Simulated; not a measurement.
# Lu2Ge2Al, PBE0 with spin-orbit coupling: a self-consistent calculation at fixed positions

Program: an electronic-structure code (development build), plane waves with its own PAW datasets. The cell is a known structure type with other elements put in, at an estimated volume. It was generated, and needn't be a real material.

## Input

Lengths are in Å, energies in eV and positions fractional. Keys for the starting density, mixing and convergence are left out.

```yaml
crystal:
  lattice:
    - [0.0, 0.0, 4.080151]
    - [4.291246, -2.887005, 2.040075]
    - [4.291246, 2.887005, -2.040075]
  atoms:
    - { symbol: Lu, position: [0.5, 0.71113, 0.71113] }
    - { symbol: Lu, position: [0.5, 0.28887, 0.28887] }
    - { symbol: Ge, position: [0.7893, 0.7107, 0.2893] }
    - { symbol: Ge, position: [0.2107, 0.2893, 0.7107] }
    - { symbol: Al, position: [0.0, 0.0, 0.0] }
kpoints:
  mp_grid: { grid: [3, 2, 2], shift: [0, 0, 0] }
magnetization:
  noncollinear: true
  spin_orbit: true
scf:
  occupations: { method: gaussian, width: 0.0151 }
hamiltonian:
  pseudopotentials: { kind: paw_fr }
  xc: pbe0
basis:
  ecutwfc: 420
```

## Result

The hybrid ran on the mesh above. Its free energy and density were then corrected to a 5×4×4 mesh, by adding the change that a PBE run showed between the two meshes.

- Free energy: -38594.5869 eV per cell, -7718.9174 eV per atom (its zero depends on the PAW datasets)
- Valence electrons: 81
- k-points at the start of the run: 6
- Spin: spinor wavefunctions, with every site's spin moment under 0.01 μB

Electrons near each atom are the smooth valence density's integral over a sphere (radii in Å: Lu 1.40, Ge 1.40, Al 1.40). The spheres may overlap, only waves up to 11 Å⁻¹ are summed, and the values aren't ionic charges.

| Atom | Electrons |
|---|---|
| Lu 1 | 22.84 |
| Lu 2 | 22.84 |
| Ge 3 | 13.21 |
| Ge 4 | 13.21 |
| Al 5 | 2.11 |

Long-wave Fourier components of the smooth valence density, as its integral over the cell times exp(-iG·r), in electrons:

| h k l | d, Å | Re | Im |
|---|---|---|---|
| 0 0 1 | 4.791 | -14.4 | 0.00 |
| 0 1 0 | 4.791 | -14.4 | 0.00 |
| 0 1 1 | 4.291 | -11.6 | 0.00 |
| 1 0 -1 | 3.685 | -11.3 | 0.00 |
| 1 1 0 | 3.685 | -11.3 | 0.00 |
| 1 0 0 | 3.332 | -30.5 | 0.00 |
| 1 1 -1 | 3.332 | -30.5 | 0.00 |
| 0 1 -1 | 2.887 | 17.2 | 0.00 |
| 1 0 -2 | 2.632 | 32.4 | 0.00 |
| 1 1 1 | 2.632 | 32.4 | 0.00 |
| 1 2 0 | 2.632 | 32.4 | 0.00 |
| 1 -1 -1 | 2.632 | 32.4 | 0.00 |
| 0 1 2 | 2.563 | 16.5 | 0.00 |
| 0 2 1 | 2.563 | 16.5 | 0.00 |

This state isn't known to be the ground state.
